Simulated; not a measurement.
# La2Fe2Ge6, PBE: a self-consistent calculation at fixed positions

Program: an electronic-structure code (development build), plane waves with its own PAW datasets. The cell is strained, with displaced atoms. It was generated, and needn't be a real material.

## Input

Lengths are in Å, energies in eV and positions fractional. Keys for the starting density, mixing and convergence are left out.

```yaml
crystal:
  lattice:
    - [-2.16999, 2.146597, 4.98451]
    - [4.378971, -0.025056, 0.02804]
    - [2.119878, 6.82513, -5.175149]
  atoms:
    - { symbol: La, position: [0.998101, 0.999532, 0.002373] }
    - { symbol: La, position: [0.472415, 0.004475, 0.532429] }
    - { symbol: Fe, position: [0.509497, 0.634064, 0.175044] }
    - { symbol: Fe, position: [0.995197, 0.615228, 0.666912] }
    - { symbol: Ge, position: [0.13501, 0.438484, 0.295663] }
    - { symbol: Ge, position: [0.620229, 0.429367, 0.79083] }
    - { symbol: Ge, position: [0.083449, 0.240714, 0.618059] }
    - { symbol: Ge, position: [0.63775, 0.236137, 0.146859] }
    - { symbol: Ge, position: [0.422189, 0.736884, 0.896163] }
    - { symbol: Ge, position: [0.852217, 0.739584, 0.386891] }
kpoints:
  mp_grid: { grid: [4, 5, 2], shift: [0.0, 0.5, 0.0] }
magnetization:
  spin_polarized: false
scf:
  occupations: { method: fermi_dirac }
  lower_state_search: "off"
hamiltonian:
  pseudopotentials: { kind: paw }
  xc: pbe
basis:
  ecutwfc: 420
```

## Result

- Free energy: -47234.8281 eV per cell, -4723.4828 eV per atom (its zero depends on the PAW datasets)
- Energy extrapolated to zero smearing: -47234.7242 eV per cell
- Valence electrons: 138
- k-points at the start of the run: 22
- Spin: not polarised

Electrons near each atom are the smooth valence density's integral over a sphere (radii in Å: La 1.40, Fe 1.40, Ge 1.40). The spheres may overlap, only waves up to 11 Å⁻¹ are summed, and the values aren't ionic charges.

| Atom | Electrons |
|---|---|
| La 1 | 8.18 |
| La 2 | 8.29 |
| Fe 3 | 16.12 |
| Fe 4 | 16.14 |
| Ge 5 | 12.90 |
| Ge 6 | 12.99 |
| Ge 7 | 13.26 |
| Ge 8 | 13.10 |
| Ge 9 | 13.06 |
| Ge 10 | 13.05 |

Long-wave Fourier components of the smooth valence density, as its integral over the cell times exp(-iG·r), in electrons:

| h k l | d, Å | Re | Im |
|---|---|---|---|
| 0 0 1 | 8.325 | -2.17 | -0.68 |
| 1 0 0 | 5.272 | -1.52 | 6.46 |
| 1 0 -1 | 5.042 | -34.7 | -4.86 |
| 0 0 2 | 4.163 | -19.5 | -13.5 |
| 0 1 0 | 4.035 | -27.2 | 9.51 |
| 1 0 1 | 4.033 | -24.6 | 12.9 |
| 1 -1 -1 | 3.998 | -11.2 | 14.7 |
| 1 -1 0 | 3.856 | 1.27 | 5.03 |
| 0 1 1 | 3.840 | 2.34 | 2.23 |
| 1 0 -2 | 3.739 | 3.44 | 0.27 |
| 0 1 -1 | 3.452 | 0.29 | 2.04 |
| 1 -1 -2 | 3.396 | 3.21 | -6.35 |
| 1 -1 1 | 3.149 | 13.2 | -0.14 |
| 0 1 2 | 3.115 | 11.4 | 3.56 |

This state isn't known to be the ground state.
